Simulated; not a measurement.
# Ni2Se2Tl, BLYP: a self-consistent calculation at fixed positions

Program: an electronic-structure code (development build), plane waves with its own PAW datasets. The cell is a crystal's, with a point defect. It was generated, and needn't be a real material.

## Input

Lengths are in Å, energies in eV and positions fractional. Keys for the starting density, mixing and convergence are left out.

```yaml
crystal:
  lattice:
    - [0.023649, 4.051345, -0.117616]
    - [3.962199, 0.023649, -0.054467]
    - [2.086874, 2.240374, -6.705536]
  atoms:
    - { symbol: Ni, position: [0.356182, 0.341862, 0.293343] }
    - { symbol: Se, position: [0.606761, 0.654926, 0.698574] }
    - { symbol: Tl, position: [0.977888, 0.003626, 0.990165] }
    - { symbol: Ni, position: [0.779558, 0.247018, 0.505509] }
    - { symbol: Se, position: [0.285905, 0.736632, 0.494251] }
kpoints:
  mp_grid: { grid: [5, 5, 3], shift: [0.0, 0.5, 0.0] }
magnetization:
  spin_polarized: false
scf:
  occupations: { method: methfessel_paxton, width: 0.0242 }
  lower_state_search: "off"
hamiltonian:
  pseudopotentials: { kind: paw }
  xc: blyp
basis:
  ecutwfc: 420
```

## Result

- Free energy: -34126.6034 eV per cell, -6825.3207 eV per atom (its zero depends on the PAW datasets)
- Energy extrapolated to zero smearing: -34126.6034 eV per cell
- Valence electrons: 81
- k-points at the start of the run: 38
- Spin: not polarised

Electrons near each atom are the smooth valence density's integral over a sphere (radii in Å: Ni 1.38, Se 1.40, Tl 1.40). The spheres may overlap, only waves up to 11 Å⁻¹ are summed, and the values aren't ionic charges.

| Atom | Electrons |
|---|---|
| Ni 1 | 17.53 |
| Se 2 | 15.27 |
| Tl 3 | 11.18 |
| Ni 4 | 17.66 |
| Se 5 | 15.21 |

Long-wave Fourier components of the smooth valence density, as the integral over the cell of the density times exp(-iG·r), in electrons:

| h k l | d, Å | Re | Im |
|---|---|---|---|
| 0 0 1 | 6.609 | -29.4 | -1.73 |
| 1 0 1 | 3.934 | -5.61 | -0.34 |
| 0 1 1 | 3.823 | -7.16 | 4.58 |
| 1 0 0 | 3.806 | -10.5 | -0.18 |
| 0 1 0 | 3.766 | -7.36 | -5.35 |
| 0 0 2 | 3.304 | 11.8 | 1.30 |
| 1 0 2 | 3.072 | 32.7 | 8.78 |
| 0 1 2 | 2.987 | 27.0 | 0.15 |
| 0 1 -1 | 2.906 | 29.5 | 1.15 |
| 1 0 -1 | 2.896 | 28.6 | -1.84 |
| 1 1 1 | 2.845 | 6.37 | 8.26 |
| 1 -1 0 | 2.816 | 6.55 | 8.84 |
| 1 1 2 | 2.674 | 20.1 | -6.34 |
| 1 -1 1 | 2.611 | 17.2 | -8.21 |

This state isn't known to be the ground state. Spin polarisation was switched off, and a magnetic state may lie much lower.
